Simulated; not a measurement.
# Pt2Pb2, PBE: a self-consistent calculation at fixed positions

Program: an electronic-structure code (development build), plane waves with its own PAW datasets. The cell matches entry 1522617 of the Crystallography Open Database, at 1.020 times its volume per atom.

## Input

Lengths are in Å, energies in eV and positions fractional. Keys for the starting density, mixing and convergence are left out.

```yaml
crystal:
  lattice:
    - [4.277681, 0.0, 0.0]
    - [-2.138841, 3.704583, 0.0]
    - [0.0, 0.0, 5.491537]
  atoms:
    - { symbol: Pt, position: [0.3333, 0.6667, 0.25] }
    - { symbol: Pt, position: [0.6666, 0.3333, 0.75] }
    - { symbol: Pb, position: [0.0, 0.0, 0.0] }
    - { symbol: Pb, position: [0.0, 0.0, 0.5] }
kpoints:
  mp_grid: { grid: [5, 5, 4], shift: [0.0, 0.0, 0.5] }
magnetization:
  spin_polarized: false
scf:
  occupations: { method: fermi_dirac }
  lower_state_search: "off"
hamiltonian:
  pseudopotentials: { kind: paw }
  xc: pbe
basis:
  ecutwfc: 420
```

## Result

- Free energy: -48856.9681 eV per cell, -12214.2420 eV per atom (its zero depends on the PAW datasets)
- Energy extrapolated to zero smearing: -48856.9262 eV per cell
- Valence electrons: 64
- k-points at the start of the run: 18
- Spin: not polarised

Electrons near each atom are the smooth valence density's integral over a sphere (radii in Å: Pt 1.40, Pb 1.40). The spheres may overlap, only waves up to 11 Å⁻¹ are summed, and the values aren't ionic charges.

| Atom | Electrons |
|---|---|
| Pt 1 | 16.97 |
| Pt 2 | 16.97 |
| Pb 3 | 12.27 |
| Pb 4 | 12.27 |

Long-wave Fourier components of the smooth valence density, as its integral over the cell times exp(-iG·r), in electrons:

| h k l | d, Å | Re | Im |
|---|---|---|---|
| 0 1 0 | 3.705 | 5.15 | 0.00 |
| 1 0 0 | 3.705 | 5.15 | 0.00 |
| 1 -1 0 | 3.705 | 5.15 | 0.00 |
| 0 1 1 | 3.071 | 19.2 | 0.00 |
| 0 1 -1 | 3.071 | -19.2 | 0.00 |
| 1 0 1 | 3.071 | -19.2 | -0.01 |
| 1 0 -1 | 3.071 | 19.2 | 0.01 |
| 1 -1 1 | 3.071 | 19.2 | 0.01 |
| 1 -1 -1 | 3.071 | -19.2 | -0.01 |
| 0 0 2 | 2.746 | -6.40 | 0.00 |
| 0 1 2 | 2.206 | 17.5 | 0.00 |
| 0 1 -2 | 2.206 | 17.5 | 0.00 |
| 1 0 2 | 2.206 | 17.5 | 0.00 |
| 1 0 -2 | 2.206 | 17.5 | 0.00 |

This state isn't known to be the ground state.
